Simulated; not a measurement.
# Pd4Sb4Se4, a composed functional: a self-consistent calculation at fixed positions

Program: an electronic-structure code (development build), plane waves with its own PAW datasets. The cell is a known structure type with other elements put in, then strained and with its atoms displaced. It was generated, and needn't be a real material.

## Input

Lengths are in Å, energies in eV and positions fractional. Keys for the starting density, mixing and convergence are left out.

```yaml
crystal:
  lattice:
    - [6.228139, 0.020901, -0.005593]
    - [0.020901, 6.268509, 0.002]
    - [-0.005593, 0.002, 6.257654]
  atoms:
    - { symbol: Pd, position: [0.001067, 0.993342, 0.98799] }
    - { symbol: Pd, position: [0.517425, 0.007681, 0.494186] }
    - { symbol: Pd, position: [0.482113, 0.517946, 0.006337] }
    - { symbol: Pd, position: [0.012849, 0.510493, 0.504254] }
    - { symbol: Sb, position: [0.626262, 0.642818, 0.634779] }
    - { symbol: Sb, position: [0.871893, 0.371905, 0.110429] }
    - { symbol: Sb, position: [0.132648, 0.876355, 0.370615] }
    - { symbol: Sb, position: [0.371593, 0.135302, 0.871875] }
    - { symbol: Se, position: [0.373352, 0.379344, 0.378199] }
    - { symbol: Se, position: [0.121143, 0.607848, 0.877873] }
    - { symbol: Se, position: [0.879185, 0.124567, 0.610041] }
    - { symbol: Se, position: [0.611297, 0.872034, 0.126388] }
kpoints:
  mp_grid: { grid: [3, 3, 3], shift: [0.5, 0.0, 0.0] }
magnetization:
  spin_polarized: false
scf:
  occupations: { method: fermi_dirac }
  lower_state_search: "off"
hamiltonian:
  pseudopotentials: { kind: paw }
  xc:
    exchange: { pbe: { weight: 1.0, kappa: 0.896, mu: 0.2589 } }
    correlation: pbe
basis:
  ecutwfc: 420
```

## Result

- Free energy: -76063.9559 eV per cell, -6338.6630 eV per atom (its zero depends on the PAW datasets)
- Energy extrapolated to zero smearing: -76063.8739 eV per cell
- Valence electrons: 196
- k-points at the start of the run: 14
- Spin: not polarised

Electrons near each atom are the smooth valence density's integral over a sphere (radii in Å: Pd 1.40, Sb 1.40, Se 1.40). The spheres may overlap, only waves up to 11 Å⁻¹ are summed, and the values aren't ionic charges.

| Atom | Electrons |
|---|---|
| Pd 1 | 17.48 |
| Pd 2 | 17.59 |
| Pd 3 | 17.59 |
| Pd 4 | 17.51 |
| Sb 5 | 13.11 |
| Sb 6 | 13.12 |
| Sb 7 | 13.15 |
| Sb 8 | 13.13 |
| Se 9 | 15.09 |
| Se 10 | 15.20 |
| Se 11 | 15.11 |
| Se 12 | 15.11 |

Long-wave Fourier components of the smooth valence density, as its integral over the cell times exp(-iG·r), in electrons:

| h k l | d, Å | Re | Im |
|---|---|---|---|
| 0 1 0 | 6.268 | -0.64 | 2.25 |
| 0 0 1 | 6.258 | 0.38 | 0.67 |
| 1 0 0 | 6.228 | -0.42 | -2.86 |
| 1 1 0 | 4.433 | -2.02 | 6.58 |
| 0 1 1 | 4.430 | -2.24 | 3.55 |
| 0 1 -1 | 4.427 | -3.64 | 5.64 |
| 1 0 -1 | 4.418 | 0.67 | -8.46 |
| 1 0 1 | 4.410 | -1.19 | 4.63 |
| 1 -1 0 | 4.403 | -0.34 | 9.94 |
| 1 1 -1 | 3.619 | 21.0 | -4.57 |
| 1 1 1 | 3.616 | 20.3 | -4.92 |
| 1 -1 -1 | 3.604 | 20.8 | 0.48 |
| 1 -1 1 | 3.598 | 20.5 | -0.26 |
| 0 2 0 | 3.134 | 47.0 | -3.91 |

This state isn't known to be the ground state.
